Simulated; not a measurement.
# Pd2YbSi2, PBE: a self-consistent calculation at fixed positions

Program: an electronic-structure code (development build), plane waves with its own PAW datasets. The cell is strained, with displaced atoms. It was generated, and needn't be a real material.

## Input

Lengths are in Å, energies in eV and positions fractional. Keys for the starting density, mixing and convergence are left out.

```yaml
crystal:
  lattice:
    - [-0.014122, 4.115432, 0.010458]
    - [4.173351, -0.014122, -0.011766]
    - [2.093788, 2.038057, -4.976135]
  atoms:
    - { symbol: Pd, position: [0.774768, 0.258333, 0.47996] }
    - { symbol: Pd, position: [0.270984, 0.732521, 0.504525] }
    - { symbol: Yb, position: [0.000921, 0.969709, 0.044866] }
    - { symbol: Si, position: [0.4115, 0.384753, 0.231561] }
    - { symbol: Si, position: [0.608743, 0.625793, 0.757724] }
kpoints:
  mp_grid: { grid: [5, 5, 4], shift: [0.5, 0.5, 0.5] }
magnetization:
  spin_polarized: false
scf:
  occupations: { method: fermi_dirac }
  lower_state_search: "off"
hamiltonian:
  pseudopotentials: { kind: paw }
  xc: pbe
basis:
  ecutwfc: 420
```

## Result

- Free energy: -29016.2816 eV per cell, -5803.2563 eV per atom (its zero depends on the PAW datasets)
- Energy extrapolated to zero smearing: -29016.2005 eV per cell
- Valence electrons: 68
- k-points at the start of the run: 50
- Spin: not polarised

Electrons near each atom are the smooth valence density's integral over a sphere (radii in Å: Pd 1.40, Yb 1.40, Si 1.40). The spheres may overlap, only waves up to 11 Å⁻¹ are summed, and the values aren't ionic charges.

| Atom | Electrons |
|---|---|
| Pd 1 | 17.57 |
| Pd 2 | 17.58 |
| Yb 3 | 22.04 |
| Si 4 | 3.76 |
| Si 5 | 3.68 |

Long-wave Fourier components of the smooth valence density, as its integral over the cell times exp(-iG·r), in electrons:

| h k l | d, Å | Re | Im |
|---|---|---|---|
| 0 0 1 | 4.975 | -10.2 | -7.16 |
| 0 1 1 | 3.856 | 15.9 | -1.70 |
| 0 1 0 | 3.841 | 13.3 | 3.55 |
| 1 0 0 | 3.810 | 15.9 | 0.03 |
| 1 0 1 | 3.796 | 17.2 | -5.36 |
| 1 -1 0 | 2.940 | -4.64 | 0.73 |
| 1 1 1 | 2.920 | -4.73 | -0.18 |
| 0 1 2 | 2.604 | 16.2 | -5.25 |
| 0 1 -1 | 2.590 | 17.2 | 6.66 |
| 1 0 -1 | 2.589 | 13.1 | 4.36 |
| 1 0 2 | 2.576 | 10.4 | -7.87 |
| 1 -1 -1 | 2.540 | 34.4 | -3.15 |
| 1 -1 1 | 2.523 | 32.4 | -9.16 |
| 1 1 2 | 2.519 | 33.3 | -5.75 |

This state isn't known to be the ground state.
